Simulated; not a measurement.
# Br2O4La2Bi2, PBE: a self-consistent calculation at fixed positions

Program: an electronic-structure code (development build), plane waves with its own PAW datasets. The cell is a known structure type with other elements put in, then strained and with its atoms displaced. It was generated, and needn't be a real material.

## Input

Lengths are in Å, energies in eV and positions fractional. Keys for the starting density, mixing and convergence are left out.

```yaml
crystal:
  lattice:
    - [5.660048, 0.054147, 0.032269]
    - [2.767625, -6.532789, 0.101886]
    - [-0.031521, 0.072688, -5.535229]
  atoms:
    - { symbol: Br, position: [0.775632, 0.476958, 0.731658] }
    - { symbol: Br, position: [0.22893, 0.513169, 0.252522] }
    - { symbol: O, position: [0.201331, 0.024854, 0.997497] }
    - { symbol: O, position: [0.778812, 0.95844, 0.487393] }
    - { symbol: O, position: [0.773203, 0.00455, 0.987723] }
    - { symbol: O, position: [0.213197, 0.053111, 0.508741] }
    - { symbol: La, position: [0.424731, 0.212188, 0.777856] }
    - { symbol: La, position: [0.604988, 0.790031, 0.26495] }
    - { symbol: Bi, position: [0.080338, 0.843246, 0.793398] }
    - { symbol: Bi, position: [0.967557, 0.139929, 0.206997] }
kpoints:
  mp_grid: { grid: [4, 3, 3], shift: [0.5, 0.5, 0.5] }
magnetization:
  spin_polarized: false
scf:
  occupations: { method: fermi_dirac }
  lower_state_search: "off"
hamiltonian:
  pseudopotentials: { kind: paw }
  xc: pbe
basis:
  ecutwfc: 420
```

## Result

- Free energy: -45132.3007 eV per cell, -4513.2301 eV per atom (its zero depends on the PAW datasets)
- Energy extrapolated to zero smearing: -45132.1923 eV per cell
- Valence electrons: 90
- k-points at the start of the run: 18
- Spin: not polarised

Electrons near each atom are the smooth valence density's integral over a sphere (radii in Å: Br 1.40, O 0.95, La 1.40, Bi 1.40). The spheres may overlap, only waves up to 11 Å⁻¹ are summed, and the values aren't ionic charges.

| Atom | Electrons |
|---|---|
| Br 1 | 6.10 |
| Br 2 | 6.09 |
| O 3 | 6.11 |
| O 4 | 5.67 |
| O 5 | 5.87 |
| O 6 | 5.67 |
| La 7 | 8.25 |
| La 8 | 8.28 |
| Bi 9 | 13.15 |
| Bi 10 | 13.78 |

Long-wave Fourier components of the smooth valence density, as its integral over the cell times exp(-iG·r), in electrons:

| h k l | d, Å | Re | Im |
|---|---|---|---|
| 0 1 0 | 6.557 | 29.9 | -1.05 |
| 0 0 1 | 5.534 | 6.12 | 0.24 |
| 1 0 0 | 5.233 | 15.3 | -1.80 |
| 1 1 0 | 5.160 | 9.04 | -0.80 |
| 0 1 -1 | 4.285 | 7.13 | -1.40 |
| 0 1 1 | 4.175 | 1.19 | -2.44 |
| 1 1 -1 | 3.814 | 16.0 | -0.92 |
| 1 0 -1 | 3.803 | -0.43 | -0.46 |
| 1 0 1 | 3.801 | 9.23 | -3.06 |
| 1 1 1 | 3.735 | -2.58 | 3.02 |
| 1 -1 0 | 3.492 | 13.4 | -0.39 |
| 1 2 0 | 3.428 | 2.30 | -0.49 |
| 0 2 0 | 3.279 | 10.4 | -2.32 |
| 1 -1 1 | 2.972 | 26.8 | -4.55 |

This state isn't known to be the ground state.
